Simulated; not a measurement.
# Ca3SnB, PBE: a self-consistent calculation at fixed positions

Program: an electronic-structure code (development build), plane waves with its own PAW datasets. The cell is a known structure type with other elements put in, then strained and with its atoms displaced. It was generated, and needn't be a real material.

## Input

Lengths are in Å, energies in eV and positions fractional. Keys for the starting density, mixing and convergence are left out.

```yaml
crystal:
  lattice:
    - [4.915063, 0.004355, 0.005312]
    - [0.004355, 4.911919, 0.008182]
    - [0.005312, 0.008182, 4.923946]
  atoms:
    - { symbol: Ca, position: [0.543233, 0.956327, 0.98534] }
    - { symbol: Ca, position: [0.020941, 0.469676, 0.980108] }
    - { symbol: Ca, position: [0.955144, 0.950879, 0.55691] }
    - { symbol: Sn, position: [0.530298, 0.447719, 0.487099] }
    - { symbol: B, position: [0.049633, 0.034598, 0.031347] }
kpoints:
  mp_grid: { grid: [4, 4, 4], shift: [0.5, 0.0, 0.5] }
magnetization:
  spin_polarized: false
scf:
  occupations: { method: fermi_dirac }
  lower_state_search: "off"
hamiltonian:
  pseudopotentials: { kind: paw }
  xc: pbe
basis:
  ecutwfc: 420
```

## Result

- Free energy: -11629.4019 eV per cell, -2325.8804 eV per atom (its zero depends on the PAW datasets)
- Energy extrapolated to zero smearing: -11629.3130 eV per cell
- Valence electrons: 47
- k-points at the start of the run: 32
- Spin: not polarised

Electrons near each atom are the smooth valence density's integral over a sphere (radii in Å: Ca 1.40, Sn 1.40, B 1.15). The spheres may overlap, only waves up to 11 Å⁻¹ are summed, and the values aren't ionic charges.

| Atom | Electrons |
|---|---|
| Ca 1 | 8.61 |
| Ca 2 | 8.70 |
| Ca 3 | 8.62 |
| Sn 4 | 12.25 |
| B 5 | 2.67 |

Long-wave Fourier components of the smooth valence density, as its integral over the cell times exp(-iG·r), in electrons:

| h k l | d, Å | Re | Im |
|---|---|---|---|
| 0 0 1 | 4.924 | -0.71 | 2.96 |
| 1 0 0 | 4.915 | -1.12 | 4.57 |
| 0 1 0 | 4.912 | -1.06 | -1.25 |
| 0 1 1 | 3.483 | 3.77 | 3.54 |
| 1 0 1 | 3.482 | 4.62 | -0.32 |
| 1 1 0 | 3.477 | 3.37 | 3.43 |
| 1 0 -1 | 3.475 | 5.85 | -5.79 |
| 0 1 -1 | 3.472 | 5.67 | -0.99 |
| 1 -1 0 | 3.471 | 4.72 | 0.36 |
| 1 1 1 | 2.846 | -22.4 | -5.21 |
| 1 -1 -1 | 2.838 | -19.3 | 8.25 |
| 1 -1 1 | 2.836 | -20.7 | 8.34 |
| 1 1 -1 | 2.835 | -20.3 | -4.38 |
| 0 0 2 | 2.462 | 20.1 | -0.20 |

This state isn't known to be the ground state.
